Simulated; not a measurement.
# Ag4Cd4C4B2N2, PBE: a self-consistent calculation at fixed positions

Program: an electronic-structure code (development build), plane waves with its own PAW datasets. The cell is a stack of two films. It was generated, and needn't be a real material.

## Input

Lengths are in Å, energies in eV and positions fractional. Keys for the starting density, mixing and convergence are left out.

```yaml
crystal:
  lattice:
    - [3.41077, -0.099181, 0.006525]
    - [0.099841, -3.428738, 0.037349]
    - [0.03128, -0.177874, 16.414422]
  atoms:
    - { symbol: Ag, position: [0.888068, 0.296378, 0.146546] }
    - { symbol: Ag, position: [0.884095, 0.289758, 0.325424] }
    - { symbol: Ag, position: [0.929153, 0.282346, 0.515126] }
    - { symbol: Ag, position: [0.920417, 0.272785, 0.699002] }
    - { symbol: Cd, position: [0.408925, 0.787781, 0.046734] }
    - { symbol: Cd, position: [0.433803, 0.797925, 0.2347] }
    - { symbol: Cd, position: [0.424469, 0.776811, 0.426786] }
    - { symbol: Cd, position: [0.425075, 0.778526, 0.609398] }
    - { symbol: C, position: [0.79891, 0.564865, 0.791493] }
    - { symbol: C, position: [0.269098, 0.044159, 0.783802] }
    - { symbol: B, position: [0.801584, 0.000738, 0.899108] }
    - { symbol: B, position: [0.274157, 0.518989, 0.901069] }
    - { symbol: "N", position: [0.651441, 0.30807, 0.964099] }
    - { symbol: "N", position: [0.04358, 0.266782, 0.833999] }
    - { symbol: C, position: [0.539197, 0.791421, 0.838692] }
    - { symbol: C, position: [0.053425, 0.757189, 0.963301] }
kpoints:
  mp_grid: { grid: [5, 5, 2], shift: [0.5, 0.5, 0.0] }
magnetization:
  spin_polarized: false
scf:
  occupations: { method: fermi_dirac }
  lower_state_search: "off"
hamiltonian:
  pseudopotentials: { kind: paw }
  xc: pbe
basis:
  ecutwfc: 420
```

## Result

- Free energy: -65450.9016 eV per cell, -4090.6813 eV per atom (its zero depends on the PAW datasets)
- Energy extrapolated to zero smearing: -65450.8358 eV per cell
- Valence electrons: 188
- k-points at the start of the run: 26
- Spin: not polarised

Electrons near each atom are the smooth valence density's integral over a sphere (radii in Å: Ag 1.40, Cd 1.40, C 1.06, B 1.15, N 1.02). The spheres may overlap, only waves up to 11 Å⁻¹ are summed, and the values aren't ionic charges.

| Atom | Electrons |
|---|---|
| Ag 1 | 18.14 |
| Ag 2 | 18.14 |
| Ag 3 | 18.17 |
| Ag 4 | 18.76 |
| Cd 5 | 19.27 |
| Cd 6 | 18.89 |
| Cd 7 | 18.85 |
| Cd 8 | 18.84 |
| C 9 | 4.61 |
| C 10 | 4.57 |
| B 11 | 4.15 |
| B 12 | 3.83 |
| N 13 | 4.89 |
| N 14 | 5.74 |
| C 15 | 4.85 |
| C 16 | 4.32 |

Long-wave Fourier components of the smooth valence density, as its integral over the cell times exp(-iG·r), in electrons:

| h k l | d, Å | Re | Im |
|---|---|---|---|
| 0 0 1 | 16.412 | -14.1 | -12.9 |
| 0 0 2 | 8.206 | -1.00 | -14.6 |
| 0 0 3 | 5.471 | 2.35 | -2.28 |
| 0 0 4 | 4.103 | 3.38 | 0.29 |
| 0 1 0 | 3.424 | -0.05 | 2.06 |
| 1 0 0 | 3.406 | -4.34 | 5.11 |
| 0 1 1 | 3.366 | 8.55 | 5.24 |
| 0 1 -1 | 3.337 | -6.57 | 6.27 |
| 1 0 1 | 3.337 | -3.18 | 8.94 |
| 1 0 -1 | 3.333 | -6.13 | -12.6 |
| 0 0 5 | 3.282 | 1.70 | -10.7 |
| 0 1 2 | 3.184 | 2.32 | 16.6 |
| 1 0 2 | 3.149 | -14.8 | -8.76 |
| 1 0 -2 | 3.143 | -12.3 | -12.3 |

This state isn't known to be the ground state.
